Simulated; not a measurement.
# Rb4N6Sm2, a composed functional: a self-consistent calculation at fixed positions

Program: an electronic-structure code (development build), plane waves with its own PAW datasets. The cell is a known structure type with other elements put in, at an estimated volume. It was generated, and needn't be a real material.

## Input

Lengths are in Å, energies in eV and positions fractional. Keys for the starting density, mixing and convergence are left out.

```yaml
crystal:
  lattice:
    - [5.596768, 3.791028, 0.0]
    - [5.596768, -3.791028, 0.0]
    - [0.0, 0.0, -6.257505]
  atoms:
    - { symbol: Rb, position: [0.477, 0.195, 0.75] }
    - { symbol: Rb, position: [0.523, 0.805, 0.25] }
    - { symbol: Rb, position: [0.805, 0.523, 0.75] }
    - { symbol: Rb, position: [0.195, 0.477, 0.25] }
    - { symbol: "N", position: [0.36, 0.64, 0.85] }
    - { symbol: "N", position: [0.64, 0.36, 0.35] }
    - { symbol: "N", position: [0.133, 0.133, 0.0] }
    - { symbol: "N", position: [0.867, 0.867, 0.5] }
    - { symbol: "N", position: [0.867, 0.867, 0.0] }
    - { symbol: "N", position: [0.133, 0.133, 0.5] }
    - { symbol: Sm, position: [0.094, 0.906, 0.75] }
    - { symbol: Sm, position: [0.906, 0.094, 0.25] }
kpoints:
  mp_grid: { grid: [3, 3, 3], shift: [0.5, 0.5, 0.0] }
magnetization:
  spin_polarized: false
scf:
  occupations: { method: fermi_dirac }
  lower_state_search: standard
hamiltonian:
  pseudopotentials: { kind: paw }
  xc: { exchange: r2scan, correlation: pbe }
basis:
  ecutwfc: 500
```

## Result

- Free energy: -31919.6724 eV per cell, -2659.9727 eV per atom (its zero depends on the PAW datasets)
- Energy extrapolated to zero smearing: -31919.4558 eV per cell
- Valence electrons: 98
- k-points at the start of the run: 8
- Spin: not polarised

Electrons near each atom are the smooth valence density's integral over a sphere (radii in Å: Rb 1.40, N 1.02, Sm 1.40). The spheres may overlap, only waves up to 11 Å⁻¹ are summed, and the values aren't ionic charges.

| Atom | Electrons |
|---|---|
| Rb 1 | 7.50 |
| Rb 2 | 7.50 |
| Rb 3 | 7.50 |
| Rb 4 | 7.50 |
| N 5 | 4.57 |
| N 6 | 4.57 |
| N 7 | 4.62 |
| N 8 | 4.62 |
| N 9 | 4.62 |
| N 10 | 4.62 |
| Sm 11 | 14.08 |
| Sm 12 | 14.08 |

Long-wave Fourier components of the smooth valence density, as its integral over the cell times exp(-iG·r), in electrons:

| h k l | d, Å | Re | Im |
|---|---|---|---|
| 0 1 0 | 6.277 | 19.6 | 0.00 |
| 1 0 0 | 6.277 | 19.6 | 0.00 |
| 1 1 0 | 5.597 | 20.2 | 0.00 |
| 0 1 1 | 4.432 | -8.72 | 4.04 |
| 0 1 -1 | 4.432 | 8.72 | 4.04 |
| 1 0 1 | 4.432 | 8.72 | -4.04 |
| 1 0 -1 | 4.432 | -8.72 | -4.04 |
| 1 -1 0 | 3.791 | 18.6 | 0.00 |
| 1 2 0 | 3.348 | 10.7 | 0.00 |
| 2 1 0 | 3.348 | 10.7 | 0.00 |
| 1 -1 1 | 3.242 | 29.3 | 4.30 |
| 1 -1 -1 | 3.242 | -29.3 | 4.30 |
| 0 2 0 | 3.139 | 5.76 | 0.00 |
| 2 0 0 | 3.139 | 5.76 | 0.00 |

This state isn't known to be the ground state.
